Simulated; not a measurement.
# Ag8S4, PBE: a self-consistent calculation at fixed positions

Program: an electronic-structure code (development build), plane waves with its own PAW datasets. The cell matches entry 4329109 of the Crystallography Open Database, at 1.031 times its volume per atom.

## Input

Lengths are in Å, energies in eV and positions fractional. Keys for the starting density, mixing and convergence are left out.

```yaml
crystal:
  lattice:
    - [4.13388813, 0.0, 0.0]
    - [0.0, 5.81077985, 0.0]
    - [-0.53628409, 0.0, 8.03390649]
  atoms:
    - { symbol: Ag, position: [0.7402, 0.0326, 0.2921] }
    - { symbol: Ag, position: [0.7598, 0.5326, 0.2079] }
    - { symbol: Ag, position: [0.2598, 0.9674, 0.7079] }
    - { symbol: Ag, position: [0.2402, 0.4674, 0.7921] }
    - { symbol: Ag, position: [0.2564, 0.2962, 0.4303] }
    - { symbol: Ag, position: [0.2436, 0.7962, 0.0697] }
    - { symbol: Ag, position: [0.7436, 0.7038, 0.5697] }
    - { symbol: Ag, position: [0.7564, 0.2038, 0.9303] }
    - { symbol: S, position: [0.224, 0.266, 0.1068] }
    - { symbol: S, position: [0.276, 0.766, 0.3932] }
    - { symbol: S, position: [0.776, 0.734, 0.8932] }
    - { symbol: S, position: [0.724, 0.234, 0.6068] }
kpoints:
  mp_grid: { grid: [5, 3, 3], shift: [0.5, 0.5, 0.0] }
magnetization:
  spin_polarized: false
scf:
  occupations: { method: fermi_dirac, width: 0.0204 }
hamiltonian:
  pseudopotentials: { kind: paw }
  xc: pbe
basis:
  ecutwfc: 420
```

## Result

- Free energy: -64330.6157 eV per cell, -5360.8846 eV per atom (its zero depends on the PAW datasets)
- Energy extrapolated to zero smearing: -64330.6157 eV per cell
- Valence electrons: 176
- k-points at the start of the run: 16
- Spin: not polarised

Electrons near each atom are the smooth valence density's integral over a sphere (radii in Å: Ag 1.40, S 1.32). The spheres may overlap, only waves up to 11 Å⁻¹ are summed, and the values aren't ionic charges.

| Atom | Electrons |
|---|---|
| Ag 1 | 18.07 |
| Ag 2 | 18.07 |
| Ag 3 | 18.07 |
| Ag 4 | 18.07 |
| Ag 5 | 18.20 |
| Ag 6 | 18.20 |
| Ag 7 | 18.20 |
| Ag 8 | 18.20 |
| S 9 | 5.42 |
| S 10 | 5.42 |
| S 11 | 5.42 |
| S 12 | 5.42 |

Long-wave Fourier components of the smooth valence density, as its integral over the cell times exp(-iG·r), in electrons:

| h k l | d, Å | Re | Im |
|---|---|---|---|
| 0 1 1 | 4.708 | -1.18 | 0.00 |
| 0 1 -1 | 4.708 | -1.18 | 0.00 |
| 0 0 2 | 4.017 | -9.83 | 0.00 |
| 1 0 -1 | 3.773 | -17.6 | 0.00 |
| 1 0 1 | 3.574 | 26.8 | 0.00 |
| 1 1 0 | 3.364 | -2.85 | 0.00 |
| 1 -1 0 | 3.364 | -2.85 | 0.00 |
| 0 1 2 | 3.304 | 33.4 | 0.00 |
| 0 1 -2 | 3.304 | -33.4 | 0.00 |
| 1 1 -1 | 3.164 | 33.5 | 0.00 |
| 1 -1 -1 | 3.164 | -33.5 | 0.00 |
| 1 1 1 | 3.044 | 33.7 | 0.00 |
| 1 -1 1 | 3.044 | -33.7 | 0.00 |
| 0 2 0 | 2.905 | -5.53 | 0.00 |

This state isn't known to be the ground state.
